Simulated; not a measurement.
# Zn2Al4Se8, PBE: a self-consistent calculation at fixed positions

Program: an electronic-structure code (development build), plane waves with its own PAW datasets. The cell is strained, with displaced atoms. It was generated, and needn't be a real material.

## Input

Lengths are in Å, energies in eV and positions fractional. Keys for the starting density, mixing and convergence are left out.

```yaml
crystal:
  lattice:
    - [-2.711574, 8.077963, 4.883164]
    - [5.557039, 0.041451, 0.004815]
    - [2.794476, 3.079574, -5.427334]
  atoms:
    - { symbol: Zn, position: [0.99723, 0.992892, 0.99263] }
    - { symbol: Zn, position: [0.489932, 0.987731, 0.520393] }
    - { symbol: Al, position: [0.383123, 0.277529, 0.853742] }
    - { symbol: Al, position: [0.869446, 0.219314, 0.379653] }
    - { symbol: Se, position: [0.183233, 0.368135, 0.92317] }
    - { symbol: Se, position: [0.677607, 0.368021, 0.43231] }
    - { symbol: Se, position: [0.299427, 0.112589, 0.555026] }
    - { symbol: Se, position: [0.824158, 0.125484, 0.071302] }
    - { symbol: Se, position: [0.440188, 0.863957, 0.17257] }
    - { symbol: Se, position: [0.938765, 0.88719, 0.659052] }
    - { symbol: Se, position: [0.063436, 0.625607, 0.313315] }
    - { symbol: Se, position: [0.566173, 0.616115, 0.838692] }
    - { symbol: Al, position: [0.250787, 0.515971, 0.245134] }
    - { symbol: Al, position: [0.747152, 0.495081, 0.785995] }
kpoints:
  mp_grid: { grid: [2, 4, 3], shift: [0.0, 0.0, 0.5] }
magnetization:
  spin_polarized: false
scf:
  occupations: { method: fermi_dirac }
  lower_state_search: "off"
hamiltonian:
  pseudopotentials: { kind: paw }
  xc: pbe
basis:
  ecutwfc: 420
```

## Result

- Free energy: -52549.8283 eV per cell, -3753.5592 eV per atom (its zero depends on the PAW datasets)
- Energy extrapolated to zero smearing: -52549.8283 eV per cell
- Valence electrons: 164
- k-points at the start of the run: 14
- Spin: not polarised

Electrons near each atom are the smooth valence density's integral over a sphere (radii in Å: Zn 1.40, Al 1.40, Se 1.40). The spheres may overlap, only waves up to 11 Å⁻¹ are summed, and the values aren't ionic charges.

| Atom | Electrons |
|---|---|
| Zn 1 | 11.58 |
| Zn 2 | 11.48 |
| Al 3 | 2.39 |
| Al 4 | 2.48 |
| Se 5 | 15.21 |
| Se 6 | 15.14 |
| Se 7 | 15.19 |
| Se 8 | 15.31 |
| Se 9 | 15.17 |
| Se 10 | 15.25 |
| Se 11 | 15.24 |
| Se 12 | 15.36 |
| Al 13 | 2.41 |
| Al 14 | 2.33 |

Long-wave Fourier components of the smooth valence density, as its integral over the cell times exp(-iG·r), in electrons:

| h k l | d, Å | Re | Im |
|---|---|---|---|
| 1 0 0 | 9.453 | 1.58 | -1.18 |
| 0 0 1 | 6.229 | 0.36 | -0.34 |
| 1 0 -1 | 5.274 | 13.8 | 2.24 |
| 1 0 1 | 5.132 | 15.4 | -1.35 |
| 0 1 0 | 4.922 | 18.5 | -2.31 |
| 0 1 1 | 4.912 | -2.13 | 2.12 |
| 1 -1 -1 | 4.910 | 17.1 | 0.25 |
| 1 -1 0 | 4.861 | 2.64 | 1.29 |
| 2 0 0 | 4.727 | 19.0 | 1.34 |
| 1 1 0 | 3.996 | 4.07 | -3.13 |
| 1 1 1 | 3.959 | 18.7 | -7.01 |
| 2 -1 -1 | 3.957 | -0.82 | -3.08 |
| 2 -1 0 | 3.900 | 18.7 | 3.29 |
| 2 0 -1 | 3.821 | 1.17 | 0.43 |

This state isn't known to be the ground state.
